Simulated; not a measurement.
# RuHfB6Au3, r2SCAN: a self-consistent calculation at fixed positions

Program: an electronic-structure code (development build), plane waves with its own PAW datasets. The cell is a stack of two films. It was generated, and needn't be a real material.

## Input

Lengths are in Å, energies in eV and positions fractional. Keys for the starting density, mixing and convergence are left out.

```yaml
crystal:
  lattice:
    - [3.463388, -0.05338, -0.102623]
    - [0.050376, -3.267182, -0.122094]
    - [-0.376699, 0.474893, 12.526324]
  atoms:
    - { symbol: Ru, position: [0.194714, 0.738299, 0.191012], spin: 2.0 }
    - { symbol: Hf, position: [0.688403, 0.238001, 0.063825] }
    - { symbol: B, position: [0.371005, 0.482023, 0.476701] }
    - { symbol: B, position: [0.38819, 0.985281, 0.703684] }
    - { symbol: B, position: [0.390984, 0.488154, 0.92937] }
    - { symbol: B, position: [0.372938, 0.486294, 0.327865] }
    - { symbol: B, position: [0.385702, 0.980062, 0.552432] }
    - { symbol: B, position: [0.387483, 0.490789, 0.773086] }
    - { symbol: Au, position: [0.883398, 0.985729, 0.40159] }
    - { symbol: Au, position: [0.887744, 0.497038, 0.626709] }
    - { symbol: Au, position: [0.885663, 0.988412, 0.85382] }
kpoints:
  mp_grid: { grid: [5, 6, 2], shift: [0.0, 0.5, 0.5] }
magnetization:
  spin_polarized: true
scf:
  occupations: { method: methfessel_paxton, width: 0.0305 }
hamiltonian:
  pseudopotentials: { kind: paw }
  xc: r2scan
basis:
  ecutwfc: 500
```

## Result

- Free energy: -62044.8199 eV per cell, -5640.4382 eV per atom (its zero depends on the PAW datasets)
- Energy extrapolated to zero smearing: -62044.8199 eV per cell
- Valence electrons: 117
- k-points at the start of the run: 30
- Spin: collinear
- Total spin moment of the cell: about 0.3 μB

Electrons near each atom are the smooth valence density's integral over a sphere (radii in Å: Ru 1.40, Hf 1.40, B 1.15, Au 1.40). The spheres may overlap, only waves up to 11 Å⁻¹ are summed, and the values aren't ionic charges. The spin moments are the program's own, from other spheres that don't overlap.

| Atom | Electrons | Spin moment, μB |
|---|---|---|
| Ru 1 | 15.16 | 0.06 |
| Hf 2 | 24.07 | 0.01 |
| B 3 | 2.92 | 0.03 |
| B 4 | 2.95 | 0.01 |
| B 5 | 2.72 | 0.01 |
| B 6 | 2.72 | 0.00 |
| B 7 | 2.89 | 0.03 |
| B 8 | 2.91 | 0.01 |
| Au 9 | 17.90 | 0.03 |
| Au 10 | 17.96 | 0.03 |
| Au 11 | 17.95 | 0.01 |

Long-wave Fourier components of the smooth valence density, as its integral over the cell times exp(-iG·r), in electrons:

| h k l | d, Å | Re | Im |
|---|---|---|---|
| 0 0 1 | 12.484 | 7.48 | -2.42 |
| 0 0 2 | 6.242 | 6.56 | -8.46 |
| 0 0 3 | 4.161 | -2.03 | -12.4 |
| 1 0 0 | 3.458 | 18.6 | 26.4 |
| 1 0 -1 | 3.383 | -3.56 | 0.22 |
| 1 0 1 | 3.284 | -20.4 | 12.6 |
| 0 1 0 | 3.259 | 9.88 | -6.30 |
| 0 1 -1 | 3.212 | 3.34 | -8.68 |
| 0 0 4 | 3.121 | -29.3 | -5.79 |
| 1 0 -2 | 3.102 | -5.84 | 8.99 |
| 0 1 1 | 3.098 | 7.90 | -17.6 |
| 0 1 -2 | 2.981 | 9.75 | -48.0 |
| 1 0 2 | 2.953 | -7.50 | 27.3 |
| 0 1 2 | 2.805 | -5.20 | 9.62 |

This state isn't known to be the ground state.
